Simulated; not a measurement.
# Co2O4, PBE: a self-consistent calculation at fixed positions

Program: an electronic-structure code (development build), plane waves with its own PAW datasets. The cell is a known structure type with other elements put in, at an estimated volume. It was generated, and needn't be a real material.

## Input

Lengths are in Å, energies in eV and positions fractional. Keys for the starting density, mixing and convergence are left out.

```yaml
crystal:
  lattice:
    - [4.376016, 0.0, 0.0]
    - [0.0, 4.376016, 0.0]
    - [0.0, 0.0, 3.09597]
  atoms:
    - { symbol: Co, position: [0.0, 0.0, 0.0] }
    - { symbol: Co, position: [0.5, 0.5, 0.5] }
    - { symbol: O, position: [0.3081, 0.3081, 0.0] }
    - { symbol: O, position: [0.1919, 0.8081, 0.5] }
    - { symbol: O, position: [0.6919, 0.6919, 0.0] }
    - { symbol: O, position: [0.8081, 0.1919, 0.5] }
kpoints:
  mp_grid: { grid: [4, 4, 6], shift: [0.0, 0.0, 0.0] }
magnetization:
  spin_polarized: false
scf:
  occupations: { method: fermi_dirac }
  lower_state_search: "off"
hamiltonian:
  pseudopotentials: { kind: paw }
  xc: pbe
basis:
  ecutwfc: 420
```

## Result

- Free energy: -12517.0145 eV per cell, -2086.1691 eV per atom (its zero depends on the PAW datasets)
- Energy extrapolated to zero smearing: -12516.9010 eV per cell
- Valence electrons: 58
- k-points at the start of the run: 24
- Spin: not polarised

Electrons near each atom are the smooth valence density's integral over a sphere (radii in Å: Co 1.39, O 0.95). The spheres may overlap, only waves up to 11 Å⁻¹ are summed, and the values aren't ionic charges.

| Atom | Electrons |
|---|---|
| Co 1 | 17.45 |
| Co 2 | 17.45 |
| O 3 | 5.56 |
| O 4 | 5.56 |
| O 5 | 5.56 |
| O 6 | 5.56 |

Long-wave Fourier components of the smooth valence density, as the integral over the cell of the density times exp(-iG·r), in electrons:

| h k l | d, Å | Re | Im |
|---|---|---|---|
| 1 1 0 | 3.094 | 27.3 | 0.00 |
| 1 -1 0 | 3.094 | 27.3 | 0.00 |
| 0 1 1 | 2.527 | 17.0 | 0.00 |
| 0 1 -1 | 2.527 | 17.0 | 0.00 |
| 1 0 1 | 2.527 | 17.0 | 0.00 |
| 1 0 -1 | 2.527 | 17.0 | 0.00 |
| 1 1 1 | 2.189 | -11.6 | 0.00 |
| 1 1 -1 | 2.189 | -11.6 | 0.00 |
| 1 -1 1 | 2.189 | 11.6 | 0.00 |
| 1 -1 -1 | 2.189 | 11.6 | 0.00 |
| 0 2 0 | 2.188 | 10.6 | 0.00 |
| 2 0 0 | 2.188 | 10.6 | 0.00 |
| 1 2 0 | 1.957 | 7.19 | 0.00 |
| 1 -2 0 | 1.957 | -7.19 | 0.00 |

This state isn't known to be the ground state. Spin polarisation was switched off, and a magnetic state may lie much lower.
